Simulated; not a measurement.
# Cl2O8P2Cd4, r2SCAN: a self-consistent calculation at fixed positions

Program: an electronic-structure code (development build), plane waves with its own PAW datasets. The cell is a known structure type with other elements put in, then strained and with its atoms displaced. It was generated, and needn't be a real material.

## Input

Lengths are in Å, energies in eV and positions fractional. Keys for the starting density, mixing and convergence are left out.

```yaml
crystal:
  lattice:
    - [7.984706, 0.05219, 0.200429]
    - [0.050013, 7.321081, 0.022115]
    - [0.031774, 0.015809, 5.177519]
  atoms:
    - { symbol: Cl, position: [0.236386, 0.263423, 0.838747] }
    - { symbol: Cl, position: [0.769854, 0.743797, 0.157471] }
    - { symbol: O, position: [0.44577, 0.742104, 0.667945] }
    - { symbol: O, position: [0.538052, 0.245491, 0.347634] }
    - { symbol: P, position: [0.243896, 0.726723, 0.529609] }
    - { symbol: P, position: [0.768604, 0.250692, 0.490124] }
    - { symbol: O, position: [0.060824, 0.766198, 0.767543] }
    - { symbol: O, position: [0.929769, 0.243288, 0.228323] }
    - { symbol: O, position: [0.176658, 0.557215, 0.331723] }
    - { symbol: O, position: [0.789409, 0.049029, 0.718271] }
    - { symbol: O, position: [0.806537, 0.471131, 0.707732] }
    - { symbol: O, position: [0.198662, 0.942799, 0.315947] }
    - { symbol: Cd, position: [0.980953, 0.988372, 0.977455] }
    - { symbol: Cd, position: [0.003973, 0.494399, 0.001576] }
    - { symbol: Cd, position: [0.26722, 0.257946, 0.354786] }
    - { symbol: Cd, position: [0.71905, 0.767273, 0.650326] }
kpoints:
  mp_grid: { grid: [3, 3, 4], shift: [0.5, 0.5, 0.5] }
magnetization:
  spin_polarized: false
scf:
  occupations: { method: fermi_dirac, width: 0.1149 }
  lower_state_search: "off"
hamiltonian:
  pseudopotentials: { kind: paw }
  xc: r2scan
basis:
  ecutwfc: 500
```

## Result

- Free energy: -41303.0486 eV per cell, -2581.4405 eV per atom (its zero depends on the PAW datasets)
- Energy extrapolated to zero smearing: -41303.0455 eV per cell
- Valence electrons: 152
- k-points at the start of the run: 18
- Spin: not polarised

Electrons near each atom are the smooth valence density's integral over a sphere (radii in Å: Cl 1.28, O 0.95, P 1.39, Cd 1.40). The spheres may overlap, only waves up to 11 Å⁻¹ are summed, and the values aren't ionic charges.

| Atom | Electrons |
|---|---|
| Cl 1 | 6.25 |
| Cl 2 | 6.27 |
| O 3 | 5.58 |
| O 4 | 5.47 |
| P 5 | 5.38 |
| P 6 | 4.65 |
| O 7 | 5.64 |
| O 8 | 5.61 |
| O 9 | 5.69 |
| O 10 | 5.62 |
| O 11 | 5.52 |
| O 12 | 5.51 |
| Cd 13 | 18.76 |
| Cd 14 | 18.63 |
| Cd 15 | 18.56 |
| Cd 16 | 18.60 |

Long-wave Fourier components of the smooth valence density, as its integral over the cell times exp(-iG·r), in electrons:

| h k l | d, Å | Re | Im |
|---|---|---|---|
| 1 0 0 | 7.983 | 40.6 | 1.52 |
| 0 1 0 | 7.321 | 0.27 | 1.87 |
| 1 1 0 | 5.431 | -25.8 | 5.78 |
| 1 -1 0 | 5.360 | 23.9 | 5.20 |
| 0 0 1 | 5.175 | 1.27 | 4.17 |
| 1 0 1 | 4.405 | 10.6 | 4.71 |
| 1 0 -1 | 4.282 | 67.0 | 4.10 |
| 0 1 1 | 4.237 | -31.0 | 4.16 |
| 0 1 -1 | 4.215 | 31.4 | -3.31 |
| 2 0 0 | 3.991 | -12.7 | 0.90 |
| 1 1 1 | 3.795 | 9.65 | 3.19 |
| 1 -1 1 | 3.755 | -12.2 | 2.91 |
| 1 1 -1 | 3.700 | 3.03 | -1.09 |
| 1 -1 -1 | 3.692 | 1.48 | -2.73 |

This state isn't known to be the ground state.
